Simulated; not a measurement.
# Cu2F4, r2SCAN: a self-consistent calculation at fixed positions

Program: an electronic-structure code (development build), plane waves with its own PAW datasets. The cell is a known structure type with other elements put in, at an estimated volume. It was generated, and needn't be a real material.

## Input

Lengths are in Å, energies in eV and positions fractional. Keys for the starting density, mixing and convergence are left out.

```yaml
crystal:
  lattice:
    - [4.69596551, 0.0, 0.0]
    - [0.0, 4.69596551, 0.0]
    - [0.0, 0.0, 3.0869008]
  atoms:
    - { symbol: Cu, position: [0.0, 0.0, 0.0], spin: 1.0 }
    - { symbol: Cu, position: [0.5, 0.5, 0.5], spin: 1.0 }
    - { symbol: F, position: [0.304, 0.304, 0.0] }
    - { symbol: F, position: [0.696, 0.696, 0.0] }
    - { symbol: F, position: [0.804, 0.196, 0.5] }
    - { symbol: F, position: [0.196, 0.804, 0.5] }
kpoints:
  mp_grid: { grid: [4, 4, 6], shift: [0.0, 0.0, 0.5] }
magnetization:
  spin_polarized: true
scf:
  occupations: { method: fermi_dirac }
hamiltonian:
  pseudopotentials: { kind: paw }
  xc: r2scan
basis:
  ecutwfc: 500
```

## Result

- Free energy: -16500.5764 eV per cell, -2750.0961 eV per atom (its zero depends on the PAW datasets)
- Energy extrapolated to zero smearing: -16500.5317 eV per cell
- Valence electrons: 66
- k-points at the start of the run: 18
- Spin: collinear
- Total spin moment of the cell: about 2.0 μB

Electrons near each atom are the smooth valence density's integral over a sphere (radii in Å: Cu 1.40, F 0.96). The spheres may overlap, only waves up to 11 Å⁻¹ are summed, and the values aren't ionic charges. The spin moments are the program's own, from other spheres that don't overlap.

| Atom | Electrons | Spin moment, μB |
|---|---|---|
| Cu 1 | 18.71 | 0.77 |
| Cu 2 | 18.71 | 0.77 |
| F 3 | 6.74 | 0.12 |
| F 4 | 6.74 | 0.12 |
| F 5 | 6.74 | 0.12 |
| F 6 | 6.74 | 0.12 |

Long-wave Fourier components of the smooth valence density, as its integral over the cell times exp(-iG·r), in electrons:

| h k l | d, Å | Re | Im |
|---|---|---|---|
| 1 1 0 | 3.321 | 32.4 | 0.00 |
| 1 -1 0 | 3.321 | 32.4 | 0.00 |
| 0 1 1 | 2.579 | 20.2 | 0.00 |
| 0 1 -1 | 2.579 | 20.2 | 0.00 |
| 1 0 1 | 2.579 | 20.2 | 0.00 |
| 1 0 -1 | 2.579 | 20.2 | 0.00 |
| 0 2 0 | 2.348 | 11.0 | 0.00 |
| 2 0 0 | 2.348 | 11.0 | 0.00 |
| 1 1 1 | 2.261 | -16.0 | 0.00 |
| 1 1 -1 | 2.261 | -16.0 | 0.00 |
| 1 -1 1 | 2.261 | 16.0 | 0.00 |
| 1 -1 -1 | 2.261 | 16.0 | 0.00 |
| 1 2 0 | 2.100 | 9.96 | 0.00 |
| 1 -2 0 | 2.100 | -9.96 | 0.00 |

This state isn't known to be the ground state.
